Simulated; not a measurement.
# Au8Bi2Ho2, PBE +U: a self-consistent calculation at fixed positions

Program: an electronic-structure code (development build), plane waves with its own PAW datasets. The cell is a known structure type with other elements put in, at an estimated volume. It was generated, and needn't be a real material.

## Input

Lengths are in Å, energies in eV and positions fractional. Keys for the starting density, mixing and convergence are left out.

```yaml
crystal:
  lattice:
    - [0.0, 3.95237006, 3.95237006]
    - [7.90474012, 0.0, 7.90474012]
    - [3.95237006, 3.95237006, 0.0]
  atoms:
    - { symbol: Au, position: [0.37423, 0.187115, 0.37423] }
    - { symbol: Au, position: [0.37423, 0.687115, 0.37423] }
    - { symbol: Au, position: [0.87731, 0.187115, 0.37423] }
    - { symbol: Au, position: [0.87731, 0.687115, 0.37423] }
    - { symbol: Au, position: [0.37423, 0.187115, 0.87731] }
    - { symbol: Au, position: [0.37423, 0.687115, 0.87731] }
    - { symbol: Au, position: [0.37423, 0.438655, 0.37423] }
    - { symbol: Au, position: [0.37423, 0.938655, 0.37423] }
    - { symbol: Bi, position: [0.0, 0.0, 0.0] }
    - { symbol: Bi, position: [0.0, 0.5, 0.0] }
    - { symbol: Ho, position: [0.75, 0.375, 0.75] }
    - { symbol: Ho, position: [0.75, 0.875, 0.75] }
kpoints:
  mp_grid: { grid: [4, 2, 4], shift: [0.0, 0.0, 0.0] }
magnetization:
  spin_polarized: true
scf:
  occupations: { method: fermi_dirac }
hamiltonian:
  pseudopotentials: { kind: paw }
  xc: pbe
  hubbard:
    projectors: all-electron-ortho-atomic
    sites: [{ species: Ho, l: f, u_eff: 3.84 }]
basis:
  ecutwfc: 420
```

## Result

- Free energy: -152630.3244 eV per cell, -12719.1937 eV per atom (its zero depends on the PAW datasets)
- Energy extrapolated to zero smearing: -152630.1897 eV per cell
- Valence electrons: 224
- k-points at the start of the run: 20 (the crystal's symmetry wasn't imposed)
- Spin: collinear

Electrons near each atom are the smooth valence density's integral over a sphere (radii in Å: Au 1.40, Bi 1.40, Ho 1.40). The spheres may overlap, only waves up to 11 Å⁻¹ are summed, and the values aren't ionic charges. The spin moments are the program's own, from other spheres that don't overlap.

| Atom | Electrons | Spin moment, μB |
|---|---|---|
| Au 1 | 17.93 | 0.00 |
| Au 2 | 17.93 | 0.00 |
| Au 3 | 17.93 | 0.00 |
| Au 4 | 17.93 | 0.00 |
| Au 5 | 17.93 | 0.00 |
| Au 6 | 17.93 | 0.00 |
| Au 7 | 17.93 | 0.00 |
| Au 8 | 17.93 | 0.00 |
| Bi 9 | 12.82 | 0.01 |
| Bi 10 | 12.82 | 0.01 |
| Ho 11 | 18.83 | 3.43 |
| Ho 12 | 18.83 | 3.43 |

Long-wave Fourier components of the smooth valence density, as its integral over the cell times exp(-iG·r), in electrons:

| h k l | d, Å | Re | Im |
|---|---|---|---|
| 0 2 0 | 4.564 | -20.4 | -10.1 |
| 1 0 0 | 4.564 | -20.4 | -10.1 |
| 1 2 1 | 4.564 | -20.4 | 10.1 |
| 0 0 1 | 4.564 | -20.4 | -10.1 |
| 0 2 1 | 3.952 | -12.5 | 0.00 |
| 1 0 1 | 3.952 | -12.5 | 0.00 |
| 1 2 0 | 3.952 | -12.5 | 0.00 |
| 1 2 2 | 2.795 | 40.2 | 0.00 |
| 1 4 1 | 2.795 | 40.2 | 0.00 |
| 1 -2 0 | 2.795 | 40.2 | 0.00 |
| 2 2 1 | 2.795 | 40.2 | 0.00 |
| 0 2 -1 | 2.795 | 40.2 | 0.00 |
| 1 0 -1 | 2.795 | 40.2 | 0.00 |
| 0 2 2 | 2.383 | 37.7 | -48.4 |

This state isn't known to be the ground state. An open f shell has many self-consistent states, and a run often ends in a higher one.
